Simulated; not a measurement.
# Ba3Sn2Br2O5, a composed functional: a self-consistent calculation at fixed positions

Program: an electronic-structure code (development build), plane waves with its own PAW datasets. The cell is a known structure type with other elements put in, then strained and with its atoms displaced. It was generated, and needn't be a real material.

## Input

Lengths are in Å, energies in eV and positions fractional. Keys for the starting density, mixing and convergence are left out.

```yaml
crystal:
  lattice:
    - [0.007489, 4.323832, 0.101919]
    - [4.416302, 0.007489, 0.017059]
    - [2.160063, 1.855981, -13.347783]
  atoms:
    - { symbol: Ba, position: [0.501334, 0.476184, 0.006577] }
    - { symbol: Ba, position: [0.336239, 0.379901, 0.305096] }
    - { symbol: Ba, position: [0.654845, 0.647271, 0.694792] }
    - { symbol: Sn, position: [0.075533, 0.034947, 0.850804] }
    - { symbol: Sn, position: [0.941601, 0.903504, 0.159379] }
    - { symbol: Br, position: [0.23239, 0.192023, 0.584164] }
    - { symbol: Br, position: [0.793158, 0.810669, 0.424451] }
    - { symbol: O, position: [0.566466, 0.097834, 0.821706] }
    - { symbol: O, position: [0.09836, 0.555764, 0.82657] }
    - { symbol: O, position: [0.392091, 0.915357, 0.18218] }
    - { symbol: O, position: [0.915017, 0.404838, 0.164178] }
    - { symbol: O, position: [0.976162, 0.990151, 0.003926] }
kpoints:
  mp_grid: { grid: [4, 4, 2], shift: [0.0, 0.5, 0.0] }
magnetization:
  spin_polarized: false
scf:
  occupations: { method: fermi_dirac, width: 0.0306 }
  lower_state_search: "off"
hamiltonian:
  pseudopotentials: { kind: paw }
  xc: { exchange: r2scan, correlation: pbe }
basis:
  ecutwfc: 500
```

## Result

- Free energy: -38410.1130 eV per cell, -3200.8427 eV per atom (its zero depends on the PAW datasets)
- Energy extrapolated to zero smearing: -38410.1073 eV per cell
- Valence electrons: 102
- k-points at the start of the run: 16
- Spin: not polarised

Electrons near each atom are the smooth valence density's integral over a sphere (radii in Å: Ba 1.40, Sn 1.40, Br 1.40, O 0.95). The spheres may overlap, only waves up to 11 Å⁻¹ are summed, and the values aren't ionic charges.

| Atom | Electrons |
|---|---|
| Ba 1 | 7.30 |
| Ba 2 | 7.34 |
| Ba 3 | 7.35 |
| Sn 4 | 12.30 |
| Sn 5 | 12.42 |
| Br 6 | 6.15 |
| Br 7 | 6.13 |
| O 8 | 5.65 |
| O 9 | 5.64 |
| O 10 | 5.70 |
| O 11 | 5.67 |
| O 12 | 5.73 |

Long-wave Fourier components of the smooth valence density, as its integral over the cell times exp(-iG·r), in electrons:

| h k l | d, Å | Re | Im |
|---|---|---|---|
| 0 0 1 | 13.396 | 23.2 | -0.57 |
| 0 0 2 | 6.698 | -14.3 | -0.90 |
| 0 0 3 | 4.465 | -21.2 | 0.34 |
| 0 1 0 | 4.363 | 13.8 | 2.19 |
| 0 1 1 | 4.352 | 13.2 | 0.92 |
| 1 0 0 | 4.297 | 14.1 | -1.98 |
| 1 0 1 | 4.234 | 13.9 | -2.20 |
| 0 1 -1 | 3.971 | 4.71 | -0.64 |
| 1 0 -1 | 3.962 | 8.44 | 1.52 |
| 0 1 2 | 3.947 | 5.43 | -0.51 |
| 1 0 2 | 3.820 | 6.37 | 2.07 |
| 1 0 -2 | 3.443 | -6.00 | 2.62 |
| 0 1 -2 | 3.421 | -4.93 | -2.70 |
| 0 1 3 | 3.395 | -9.11 | 0.64 |

This state isn't known to be the ground state.
